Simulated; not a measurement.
# N3Ca3B, a composed functional: a self-consistent calculation at fixed positions

Program: an electronic-structure code (development build), plane waves with its own PAW datasets. The cell is strained, with displaced atoms. It was generated, and needn't be a real material.

## Input

Lengths are in Å, energies in eV and positions fractional. Keys for the starting density, mixing and convergence are left out.

```yaml
crystal:
  lattice:
    - [3.450871, -0.020328, 0.012499]
    - [-0.020328, 3.473629, -0.036327]
    - [0.028924, -0.084064, 7.894067]
  atoms:
    - { symbol: "N", position: [0.009431, 0.991917, 0.338529] }
    - { symbol: "N", position: [0.995279, 0.998644, 0.668296] }
    - { symbol: Ca, position: [0.495682, 0.487168, 0.279074] }
    - { symbol: Ca, position: [0.492938, 0.495665, 0.72187] }
    - { symbol: "N", position: [0.497109, 0.488164, 6.6e-05] }
    - { symbol: Ca, position: [0.003415, 0.990802, 0.994965] }
    - { symbol: B, position: [0.004936, 0.010669, 0.497427] }
kpoints:
  mp_grid: { grid: [5, 5, 3], shift: [0.0, 0.5, 0.5] }
magnetization:
  spin_polarized: false
scf:
  occupations: { method: fermi_dirac }
  lower_state_search: "off"
hamiltonian:
  pseudopotentials: { kind: paw }
  xc: { exchange: r2scan, correlation: pbesol }
basis:
  ecutwfc: 500
```

## Result

- Free energy: -6799.2057 eV per cell, -971.3151 eV per atom (its zero depends on the PAW datasets)
- Energy extrapolated to zero smearing: -6799.2056 eV per cell
- Valence electrons: 48
- k-points at the start of the run: 38
- Spin: not polarised

Electrons near each atom are the smooth valence density's integral over a sphere (radii in Å: N 1.02, Ca 1.40, B 1.15). The spheres may overlap, only waves up to 11 Å⁻¹ are summed, and the values aren't ionic charges.

| Atom | Electrons |
|---|---|
| N 1 | 5.30 |
| N 2 | 5.18 |
| Ca 3 | 8.72 |
| Ca 4 | 8.74 |
| N 5 | 4.91 |
| Ca 6 | 8.66 |
| B 7 | 4.77 |

Long-wave Fourier components of the smooth valence density, as the integral over the cell of the density times exp(-iG·r), in electrons:

| h k l | d, Å | Re | Im |
|---|---|---|---|
| 0 0 1 | 7.893 | 3.25 | 0.38 |
| 0 0 2 | 3.946 | -3.92 | 0.72 |
| 0 1 0 | 3.473 | -0.89 | -0.49 |
| 1 0 0 | 3.451 | -0.91 | -0.83 |
| 0 1 -1 | 3.204 | -0.86 | -0.08 |
| 1 0 1 | 3.170 | -1.21 | 0.23 |
| 0 1 1 | 3.154 | -1.19 | 0.36 |
| 1 0 -1 | 3.154 | -0.82 | -0.25 |
| 0 1 -2 | 2.635 | 9.34 | -0.03 |
| 0 0 3 | 2.631 | 19.0 | -0.07 |
| 1 0 2 | 2.607 | 9.46 | 0.62 |
| 1 0 -2 | 2.588 | 8.95 | -0.27 |
| 0 1 2 | 2.580 | 9.11 | 0.88 |
| 1 -1 0 | 2.462 | 23.7 | -0.94 |

This state isn't known to be the ground state.
